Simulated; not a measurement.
# Hf2Ge2O8Tl3AsS3, PBE: a self-consistent calculation at fixed positions

Program: an electronic-structure code (development build), plane waves with its own PAW datasets. The cell is a stack of two films. It was generated, and needn't be a real material.

## Input

Lengths are in Å, energies in eV and positions fractional. Keys for the starting density, mixing and convergence are left out.

```yaml
crystal:
  lattice:
    - [5.751859, -0.014938, -0.111144]
    - [-1.6088, -5.515028, 0.096741]
    - [-0.199959, -0.122609, 10.694691]
  atoms:
    - { symbol: Hf, position: [0.826091, 0.712955, 0.222386] }
    - { symbol: Hf, position: [0.198561, 0.34202, 0.323586] }
    - { symbol: Ge, position: [0.054143, 0.505613, 0.026868] }
    - { symbol: Ge, position: [0.423944, 0.111773, 0.11518] }
    - { symbol: O, position: [0.967664, 0.583206, 0.374439] }
    - { symbol: O, position: [0.856815, 0.05922, 0.350106] }
    - { symbol: O, position: [0.616522, 0.941939, 0.128121] }
    - { symbol: O, position: [0.495572, 0.692969, 0.350779] }
    - { symbol: O, position: [0.062369, 0.485672, 0.161736] }
    - { symbol: O, position: [0.539293, 0.375053, 0.191084] }
    - { symbol: O, position: [0.875046, 0.683799, 0.023674] }
    - { symbol: O, position: [0.165525, 0.014877, 0.186287] }
    - { symbol: Tl, position: [0.378186, 0.937091, 0.544981] }
    - { symbol: Tl, position: [0.988183, 0.333081, 0.546972] }
    - { symbol: Tl, position: [0.14169, 0.085284, 0.89166] }
    - { symbol: As, position: [0.657418, 0.600242, 0.796042] }
    - { symbol: S, position: [0.65681, 0.226854, 0.788974] }
    - { symbol: S, position: [0.280001, 0.586132, 0.791516] }
    - { symbol: S, position: [0.788875, 0.725226, 0.583694] }
kpoints:
  mp_grid: { grid: [3, 3, 2], shift: [0.0, 0.5, 0.0] }
magnetization:
  spin_polarized: false
scf:
  occupations: { method: fermi_dirac }
  lower_state_search: "off"
hamiltonian:
  pseudopotentials: { kind: paw }
  xc: pbe
basis:
  ecutwfc: 420
```

## Result

- Free energy: -86464.2424 eV per cell, -4550.7496 eV per atom (its zero depends on the PAW datasets)
- Energy extrapolated to zero smearing: -86464.0993 eV per cell
- Valence electrons: 200
- k-points at the start of the run: 10
- Spin: not polarised

Electrons near each atom are the smooth valence density's integral over a sphere (radii in Å: Hf 1.40, Ge 1.40, O 0.95, Tl 1.40, As 1.40, S 1.32). The spheres may overlap, only waves up to 11 Å⁻¹ are summed, and the values aren't ionic charges.

| Atom | Electrons |
|---|---|
| Hf 1 | 24.04 |
| Hf 2 | 23.89 |
| Ge 3 | 15.66 |
| Ge 4 | 15.28 |
| O 5 | 5.68 |
| O 6 | 5.51 |
| O 7 | 5.75 |
| O 8 | 5.48 |
| O 9 | 6.17 |
| O 10 | 5.79 |
| O 11 | 5.83 |
| O 12 | 5.84 |
| Tl 13 | 11.13 |
| Tl 14 | 11.29 |
| Tl 15 | 11.20 |
| As 16 | 14.25 |
| S 17 | 5.33 |
| S 18 | 5.32 |
| S 19 | 5.09 |

Long-wave Fourier components of the smooth valence density, as its integral over the cell times exp(-iG·r), in electrons:

| h k l | d, Å | Re | Im |
|---|---|---|---|
| 0 0 1 | 10.687 | 10.9 | -50.6 |
| 1 0 0 | 5.524 | 23.9 | -3.21 |
| 0 1 0 | 5.518 | -23.9 | 3.56 |
| 0 0 2 | 5.343 | -27.4 | -2.93 |
| 1 0 -1 | 4.968 | 6.64 | 21.4 |
| 0 1 1 | 4.951 | -1.02 | 11.2 |
| 0 1 -1 | 4.857 | 0.48 | -0.03 |
| 1 0 1 | 4.848 | -5.52 | -12.7 |
| 1 -1 0 | 4.591 | 18.6 | -6.79 |
| 1 -1 -1 | 4.288 | 1.87 | -14.1 |
| 1 -1 1 | 4.152 | 3.45 | -39.1 |
| 1 0 -2 | 3.900 | -1.41 | -25.5 |
| 0 1 2 | 3.884 | 24.3 | -23.2 |
| 0 1 -2 | 3.794 | 4.63 | 6.13 |

This state isn't known to be the ground state.
